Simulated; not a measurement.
# Pt12Hf4, a composed functional: a self-consistent calculation at fixed positions

Program: an electronic-structure code (development build), plane waves with its own PAW datasets. The cell is a slab in vacuum. It was generated, and needn't be a real material.

## Input

Lengths are in Å, energies in eV and positions fractional. Keys for the starting density, mixing and convergence are left out.

```yaml
crystal:
  lattice:
    - [9.244248, 0.0, 0.0]
    - [0.01319, 9.770904, 0.0]
    - [0.0, 0.0, 10.246482]
  atoms:
    - { symbol: Pt, position: [0.007361, 0.374524, 0.198469] }
    - { symbol: Pt, position: [0.514749, 0.620292, 0.052943] }
    - { symbol: Pt, position: [0.01625, 0.864451, 0.227135] }
    - { symbol: Pt, position: [0.514618, 0.3677, 0.21417] }
    - { symbol: Pt, position: [0.986824, 0.633923, 0.054039] }
    - { symbol: Pt, position: [0.49173, 0.868514, 0.218291] }
    - { symbol: Hf, position: [0.257922, 0.458689, 0.056912] }
    - { symbol: Hf, position: [0.756552, 0.795646, 0.070852] }
    - { symbol: Hf, position: [0.998942, 0.121592, 0.067409] }
    - { symbol: Hf, position: [0.497899, 0.130566, 0.067436] }
    - { symbol: Pt, position: [0.249111, 0.719582, 0.206115] }
    - { symbol: Pt, position: [0.764205, 0.294366, 0.063406] }
    - { symbol: Pt, position: [0.242929, 0.200207, 0.223157] }
    - { symbol: Pt, position: [0.743885, 0.047556, 0.204113] }
    - { symbol: Pt, position: [0.267782, 0.963208, 0.082746] }
    - { symbol: Pt, position: [0.743985, 0.529812, 0.201688] }
kpoints:
  mp_grid: { grid: [2, 2, 1], shift: [0.5, 0.0, 0.0] }
magnetization:
  spin_polarized: false
scf:
  occupations: { method: fermi_dirac }
  lower_state_search: "off"
hamiltonian:
  pseudopotentials: { kind: paw }
  xc: { exchange: rpbe, correlation: pbe }
basis:
  ecutwfc: 420
```

## Result

- Free energy: -213368.8889 eV per cell, -13335.5556 eV per atom (its zero depends on the PAW datasets)
- Energy extrapolated to zero smearing: -213368.6128 eV per cell
- Valence electrons: 320
- k-points at the start of the run: 2
- Spin: not polarised

Electrons near each atom are the smooth valence density's integral over a sphere (radii in Å: Pt 1.40, Hf 1.40). The spheres may overlap, only waves up to 11 Å⁻¹ are summed, and the values aren't ionic charges.

| Atom | Electrons |
|---|---|
| Pt 1 | 16.81 |
| Pt 2 | 16.78 |
| Pt 3 | 16.77 |
| Pt 4 | 16.79 |
| Pt 5 | 16.79 |
| Pt 6 | 16.79 |
| Hf 7 | 23.59 |
| Hf 8 | 23.72 |
| Hf 9 | 23.71 |
| Hf 10 | 23.74 |
| Pt 11 | 16.81 |
| Pt 12 | 16.86 |
| Pt 13 | 16.78 |
| Pt 14 | 16.83 |
| Pt 15 | 16.91 |
| Pt 16 | 16.80 |

Long-wave Fourier components of the smooth valence density, as its integral over the cell times exp(-iG·r), in electrons:

| h k l | d, Å | Re | Im |
|---|---|---|---|
| 0 0 1 | 10.246 | 187 | -200 |
| 0 1 0 | 9.771 | 6.67 | -6.42 |
| 1 0 0 | 9.244 | -1.04 | 1.05 |
| 0 1 1 | 7.071 | -2.95 | -14.8 |
| 0 1 -1 | 7.071 | 3.54 | 2.84 |
| 1 0 1 | 6.864 | -1.33 | 5.61 |
| 1 0 -1 | 6.864 | 1.24 | 3.79 |
| 1 1 0 | 6.720 | -6.20 | 3.95 |
| 1 -1 0 | 6.711 | 7.18 | 1.05 |
| 1 1 1 | 5.619 | -10.3 | 6.97 |
| 1 1 -1 | 5.619 | -5.86 | 5.21 |
| 1 -1 1 | 5.614 | 2.64 | 6.32 |
| 1 -1 -1 | 5.614 | 11.3 | 7.61 |
| 0 0 2 | 5.123 | -4.22 | -163 |

This state isn't known to be the ground state.
